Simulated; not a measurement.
# H2Hf, PBEsol: a self-consistent calculation at fixed positions

Program: an electronic-structure code (development build), plane waves with its own PAW datasets. The cell is a crystal's, with a point defect. It was generated, and needn't be a real material.

## Input

Lengths are in Å, energies in eV and positions fractional. Keys for the starting density, mixing and convergence are left out.

```yaml
crystal:
  lattice:
    - [-1.609993, 1.601988, 2.235337]
    - [1.630847, -1.536138, 2.199451]
    - [1.724436, 1.650581, -2.182819]
  atoms:
    - { symbol: H, position: [0.740632, 0.222825, 0.48015] }
    - { symbol: Hf, position: [0.270387, 0.71006, 0.499244] }
    - { symbol: H, position: [0.010811, 0.960927, 0.012727] }
kpoints:
  mp_grid: { grid: [7, 7, 7], shift: [0.0, 0.0, 0.5] }
magnetization:
  spin_polarized: false
scf:
  occupations: { method: gaussian, width: 0.0666 }
  lower_state_search: "off"
hamiltonian:
  pseudopotentials: { kind: paw }
  xc: pbesol
basis:
  ecutwfc: 420
```

## Result

- Free energy: -15630.3215 eV per cell, -5210.1072 eV per atom (its zero depends on the PAW datasets)
- Energy extrapolated to zero smearing: -15630.3211 eV per cell
- Valence electrons: 28
- k-points at the start of the run: 172
- Spin: not polarised

Electrons near each atom are the smooth valence density's integral over a sphere (radii in Å: H 0.66, Hf 1.40). The spheres may overlap, only waves up to 11 Å⁻¹ are summed, and the values aren't ionic charges.

| Atom | Electrons |
|---|---|
| H 1 | 0.64 |
| Hf 2 | 24.24 |
| H 3 | 0.77 |

Long-wave Fourier components of the smooth valence density, as its integral over the cell times exp(-iG·r), in electrons:

| h k l | d, Å | Re | Im |
|---|---|---|---|
| 0 1 0 | 2.683 | -3.35 | 15.1 |
| 1 0 -1 | 2.662 | 2.64 | 15.3 |
| 1 0 0 | 2.658 | -1.53 | -15.3 |
| 0 1 -1 | 2.582 | 4.27 | -14.3 |
| 0 0 1 | 2.416 | -14.6 | -0.19 |
| 1 -1 0 | 2.254 | -12.7 | 4.96 |
| 1 1 -1 | 2.216 | -13.4 | -1.50 |
| 1 -1 -1 | 1.675 | 9.47 | -3.71 |
| 1 1 0 | 1.657 | 9.92 | 1.28 |
| 1 -1 1 | 1.623 | 9.00 | -3.43 |
| 1 1 -2 | 1.610 | 9.45 | 1.13 |
| 2 0 -1 | 1.593 | 9.10 | -2.28 |
| 0 2 -1 | 1.568 | 8.03 | 4.30 |
| 0 1 1 | 1.458 | 2.05 | -6.89 |

This state isn't known to be the ground state.
